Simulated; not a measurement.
# F2Pd2K2O6, r2SCAN: a self-consistent calculation at fixed positions

Program: an electronic-structure code (development build), plane waves with its own PAW datasets. The cell is a known structure type with other elements put in, at an estimated volume. It was generated, and needn't be a real material.

## Input

Lengths are in Å, energies in eV and positions fractional. Keys for the starting density, mixing and convergence are left out.

```yaml
crystal:
  lattice:
    - [0.0, 3.6350325, 0.0]
    - [6.06201277, -1.81751625, 0.0]
    - [1.72178456, 0.0, -6.57053373]
  atoms:
    - { symbol: F, position: [0.65042, 0.30084, 0.92179] }
    - { symbol: F, position: [0.34958, 0.69916, 0.07821] }
    - { symbol: Pd, position: [0.00683, 0.01366, 0.22095] }
    - { symbol: Pd, position: [0.99317, 0.98634, 0.77905] }
    - { symbol: K, position: [0.35682, 0.71364, 0.5643] }
    - { symbol: K, position: [0.64318, 0.28636, 0.4357] }
    - { symbol: O, position: [0.8305, 0.661, 0.8701] }
    - { symbol: O, position: [0.1695, 0.339, 0.1299] }
    - { symbol: O, position: [0.4943, 0.9886, 0.804] }
    - { symbol: O, position: [0.5057, 0.0114, 0.196] }
    - { symbol: O, position: [0.1525, 0.305, 0.7239] }
    - { symbol: O, position: [0.8475, 0.695, 0.2761] }
kpoints:
  mp_grid: { grid: [5, 3, 3], shift: [0.0, 0.0, 0.5] }
magnetization:
  spin_polarized: false
scf:
  occupations: { method: fermi_dirac }
  lower_state_search: "off"
hamiltonian:
  pseudopotentials: { kind: paw }
  xc: r2scan
basis:
  ecutwfc: 500
```

## Result

- Free energy: -22064.5115 eV per cell, -1838.7093 eV per atom (its zero depends on the PAW datasets)
- Energy extrapolated to zero smearing: -22064.3209 eV per cell
- Valence electrons: 104
- k-points at the start of the run: 23
- Spin: not polarised

Electrons near each atom are the smooth valence density's integral over a sphere (radii in Å: F 0.96, Pd 1.40, K 1.40, O 0.95). The spheres may overlap, only waves up to 11 Å⁻¹ are summed, and the values aren't ionic charges.

| Atom | Electrons |
|---|---|
| F 1 | 6.47 |
| F 2 | 6.47 |
| Pd 3 | 18.36 |
| Pd 4 | 18.36 |
| K 5 | 7.98 |
| K 6 | 7.98 |
| O 7 | 5.40 |
| O 8 | 5.40 |
| O 9 | 5.74 |
| O 10 | 5.74 |
| O 11 | 5.51 |
| O 12 | 5.51 |

Long-wave Fourier components of the smooth valence density, as its integral over the cell times exp(-iG·r), in electrons:

| h k l | d, Å | Re | Im |
|---|---|---|---|
| 0 0 1 | 6.571 | 13.2 | 0.00 |
| 0 1 0 | 5.864 | 25.0 | 0.00 |
| 0 1 1 | 5.058 | 5.48 | 0.00 |
| 0 1 -1 | 3.910 | 3.24 | 0.00 |
| 1 0 0 | 3.472 | 12.0 | 0.00 |
| 1 -1 0 | 3.472 | 12.0 | 0.00 |
| 0 0 2 | 3.285 | -25.6 | 0.00 |
| 0 1 2 | 3.237 | -25.2 | 0.00 |
| 1 0 1 | 3.170 | 3.63 | 0.00 |
| 1 -1 -1 | 3.170 | 3.63 | 0.00 |
| 1 0 -1 | 2.979 | 3.48 | 0.00 |
| 1 -1 1 | 2.979 | 3.48 | 0.00 |
| 0 2 1 | 2.973 | -0.08 | 0.00 |
| 0 2 0 | 2.932 | 2.83 | 0.00 |

This state isn't known to be the ground state.
